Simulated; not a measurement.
# Se7Cu4Ce4, PBE: a self-consistent calculation at fixed positions

Program: an electronic-structure code (development build), plane waves with its own PAW datasets. The cell is a crystal's, with a point defect. It was generated, and needn't be a real material.

## Input

Lengths are in Å, energies in eV and positions fractional. Keys for the starting density, mixing and convergence are left out.

```yaml
crystal:
  lattice:
    - [7.053893, -0.057956, -0.026512]
    - [-0.064539, 7.758844, -0.0046]
    - [-0.989335, 0.00356, 7.198162]
  atoms:
    - { symbol: Se, position: [0.574795, 0.233152, 0.008639] }
    - { symbol: Se, position: [0.421632, 0.746017, 0.502987] }
    - { symbol: Se, position: [0.422278, 0.742587, 0.981899] }
    - { symbol: Se, position: [0.590938, 0.238236, 0.475003] }
    - { symbol: Se, position: [0.080261, 0.375541, 0.278297] }
    - { symbol: Se, position: [0.926933, 0.889301, 0.23673] }
    - { symbol: Se, position: [0.119823, 0.12167, 0.764345] }
    - { symbol: Cu, position: [0.084664, 0.683981, 0.045284] }
    - { symbol: Cu, position: [0.930054, 0.161255, 0.43357] }
    - { symbol: Cu, position: [0.928485, 0.328471, 0.917351] }
    - { symbol: Cu, position: [0.044845, 0.843081, 0.550245] }
    - { symbol: Ce, position: [0.292734, 0.055936, 0.214719] }
    - { symbol: Ce, position: [0.703113, 0.563569, 0.305636] }
    - { symbol: Ce, position: [0.687183, 0.950826, 0.788111] }
    - { symbol: Ce, position: [0.295705, 0.452756, 0.688344] }
kpoints:
  mp_grid: { grid: [3, 3, 3], shift: [0.0, 0.0, 0.5] }
magnetization:
  spin_polarized: false
scf:
  occupations: { method: fermi_dirac }
  lower_state_search: "off"
hamiltonian:
  pseudopotentials: { kind: paw }
  xc: pbe
basis:
  ecutwfc: 420
```

## Result

- Free energy: -91101.0394 eV per cell, -6073.4026 eV per atom (its zero depends on the PAW datasets)
- Energy extrapolated to zero smearing: -91100.4216 eV per cell
- Valence electrons: 236
- k-points at the start of the run: 14
- Spin: not polarised

Electrons near each atom are the smooth valence density's integral over a sphere (radii in Å: Se 1.40, Cu 1.40, Ce 1.40). The spheres may overlap, only waves up to 11 Å⁻¹ are summed, and the values aren't ionic charges.

| Atom | Electrons |
|---|---|
| Se 1 | 15.02 |
| Se 2 | 15.09 |
| Se 3 | 15.06 |
| Se 4 | 15.09 |
| Se 5 | 15.08 |
| Se 6 | 15.19 |
| Se 7 | 15.05 |
| Cu 8 | 18.25 |
| Cu 9 | 18.56 |
| Cu 10 | 18.21 |
| Cu 11 | 18.35 |
| Ce 12 | 9.26 |
| Ce 13 | 9.22 |
| Ce 14 | 9.22 |
| Ce 15 | 9.24 |

Long-wave Fourier components of the smooth valence density, as the integral over the cell of the density times exp(-iG·r), in electrons:

| h k l | d, Å | Re | Im |
|---|---|---|---|
| 0 1 0 | 7.758 | 17.1 | -10.3 |
| 0 0 1 | 7.194 | -3.19 | -13.7 |
| 1 0 0 | 6.984 | 38.5 | -9.01 |
| 1 0 -1 | 5.403 | -12.1 | 8.12 |
| 0 1 -1 | 5.279 | -23.7 | -2.97 |
| 0 1 1 | 5.272 | -12.5 | 8.61 |
| 1 -1 0 | 5.234 | -15.6 | 13.7 |
| 1 1 0 | 5.148 | 36.1 | -2.41 |
| 1 0 1 | 4.694 | 6.20 | -15.3 |
| 1 -1 -1 | 4.459 | -14.7 | -5.04 |
| 1 1 -1 | 4.409 | -30.5 | -4.39 |
| 1 -1 1 | 4.037 | -43.4 | -3.21 |
| 1 1 1 | 3.995 | -15.5 | 5.44 |
| 0 2 0 | 3.879 | -60.1 | 6.38 |

This state isn't known to be the ground state. Spin polarisation was switched off, and a magnetic state may lie much lower.
